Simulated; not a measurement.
# Ga3Ta, PBE0: a self-consistent calculation at fixed positions

Program: an electronic-structure code (development build), plane waves with its own PAW datasets. The cell matches entry 1522508 of the Crystallography Open Database, at 0.992 times its volume per atom.

## Input

Lengths are in Å, energies in eV and positions fractional. Keys for the starting density, mixing and convergence are left out.

```yaml
crystal:
  lattice:
    - [0.0, 3.77917, 0.0]
    - [3.77917, 0.0, 0.0]
    - [1.889585, 1.889585, -4.457227]
  atoms:
    - { symbol: Ga, position: [0.5, 0.5, 0.0] }
    - { symbol: Ta, position: [0.0, 0.0, 0.0] }
    - { symbol: Ga, position: [0.75, 0.25, 0.5] }
    - { symbol: Ga, position: [0.25, 0.75, 0.5] }
kpoints:
  mp_grid: { grid: [3, 3, 3], shift: [0, 0, 0] }
magnetization:
  spin_polarized: false
scf:
  occupations: { method: gaussian, width: 0.0106 }
hamiltonian:
  pseudopotentials: { kind: paw }
  xc: pbe0
basis:
  ecutwfc: 420
```

## Result

The hybrid ran on the mesh above. Its free energy and density were then corrected to a 5×5×4 mesh, by adding the change that a PBE run showed between the two meshes.

- Free energy: -21281.6458 eV per cell, -5320.4115 eV per atom (its zero depends on the PAW datasets)
- Valence electrons: 52
- k-points at the start of the run: 6
- Spin: not polarised

Electrons near each atom are the smooth valence density's integral over a sphere (radii in Å: Ga 1.40, Ta 1.40). The spheres may overlap, only waves up to 11 Å⁻¹ are summed, and the values aren't ionic charges.

| Atom | Electrons |
|---|---|
| Ga 1 | 12.30 |
| Ta 2 | 11.18 |
| Ga 3 | 12.20 |
| Ga 4 | 12.20 |

Long-wave Fourier components of the smooth valence density, as its integral over the cell times exp(-iG·r), in electrons:

| h k l | d, Å | Re | Im |
|---|---|---|---|
| 0 0 1 | 4.457 | -1.50 | 0.00 |
| 0 1 0 | 3.479 | -2.10 | 0.00 |
| 0 1 1 | 3.479 | -2.10 | 0.00 |
| 1 0 0 | 3.479 | -2.10 | 0.00 |
| 1 0 1 | 3.479 | -2.10 | 0.00 |
| 1 1 1 | 2.672 | -2.91 | 0.00 |
| 1 -1 0 | 2.672 | -2.91 | 0.00 |
| 0 1 2 | 2.336 | -3.35 | 0.00 |
| 0 1 -1 | 2.336 | -3.35 | 0.00 |
| 1 0 2 | 2.336 | -3.35 | 0.00 |
| 1 0 -1 | 2.336 | -3.35 | 0.00 |
| 1 1 0 | 2.292 | 27.4 | 0.00 |
| 1 1 2 | 2.292 | 27.4 | 0.00 |
| 1 -1 1 | 2.292 | 27.4 | 0.00 |

This state isn't known to be the ground state.
